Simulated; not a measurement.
# La2Si4, a composed functional: a self-consistent calculation at fixed positions

Program: an electronic-structure code (development build), plane waves with its own PAW datasets. The cell is a known structure type with other elements put in, at an estimated volume. It was generated, and needn't be a real material.

## Input

Lengths are in Å, energies in eV and positions fractional. Keys for the starting density, mixing and convergence are left out.

```yaml
crystal:
  lattice:
    - [0.0, 4.482858, 0.0]
    - [4.482858, 0.0, 0.0]
    - [2.241429, 2.241429, -6.943952]
  atoms:
    - { symbol: La, position: [0.0, 0.0, 0.0] }
    - { symbol: La, position: [0.75, 0.25, 0.5] }
    - { symbol: Si, position: [0.415, 0.415, 0.17] }
    - { symbol: Si, position: [0.165, 0.665, 0.67] }
    - { symbol: Si, position: [0.335, 0.835, 0.33] }
    - { symbol: Si, position: [0.585, 0.585, 0.83] }
kpoints:
  mp_grid: { grid: [3, 3, 2], shift: [0, 0, 0] }
magnetization:
  spin_polarized: false
scf:
  occupations: { method: fermi_dirac }
hamiltonian:
  pseudopotentials: { kind: paw }
  xc:
    exchange: pbe
    correlation: pbe
    exx: { coeff: 0.395, omega: 0.16 }
basis:
  ecutwfc: 420
```

## Result

The hybrid ran on the mesh above. Its free energy and density were then corrected to a 4×4×3 mesh, by adding the change that a PBE run showed between the two meshes.

- Free energy: -15064.8088 eV per cell, -2510.8015 eV per atom (its zero depends on the PAW datasets)
- Valence electrons: 38
- k-points at the start of the run: 8
- Spin: not polarised

Electrons near each atom are the smooth valence density's integral over a sphere (radii in Å: La 1.40, Si 1.40). The spheres may overlap, only waves up to 11 Å⁻¹ are summed, and the values aren't ionic charges.

| Atom | Electrons |
|---|---|
| La 1 | 8.12 |
| La 2 | 8.12 |
| Si 3 | 3.39 |
| Si 4 | 3.39 |
| Si 5 | 3.39 |
| Si 6 | 3.39 |

Long-wave Fourier components of the smooth valence density, as its integral over the cell times exp(-iG·r), in electrons:

| h k l | d, Å | Re | Im |
|---|---|---|---|
| 0 1 0 | 4.266 | 2.62 | -2.62 |
| 0 1 1 | 4.266 | 2.62 | 2.62 |
| 1 0 0 | 4.266 | 2.62 | 2.62 |
| 1 0 1 | 4.266 | 2.62 | -2.62 |
| 0 0 2 | 3.472 | 6.48 | 0.00 |
| 0 1 2 | 3.220 | 4.40 | -4.40 |
| 0 1 -1 | 3.220 | 4.40 | 4.40 |
| 1 0 2 | 3.220 | 4.40 | 4.40 |
| 1 0 -1 | 3.220 | 4.40 | -4.40 |
| 1 1 0 | 2.884 | 9.04 | 0.00 |
| 1 1 2 | 2.884 | 9.02 | 0.00 |
| 1 -1 1 | 2.884 | 9.03 | 0.00 |
| 1 -1 -1 | 2.884 | 9.03 | 0.00 |
| 0 1 3 | 2.361 | 3.00 | 3.00 |

This state isn't known to be the ground state.
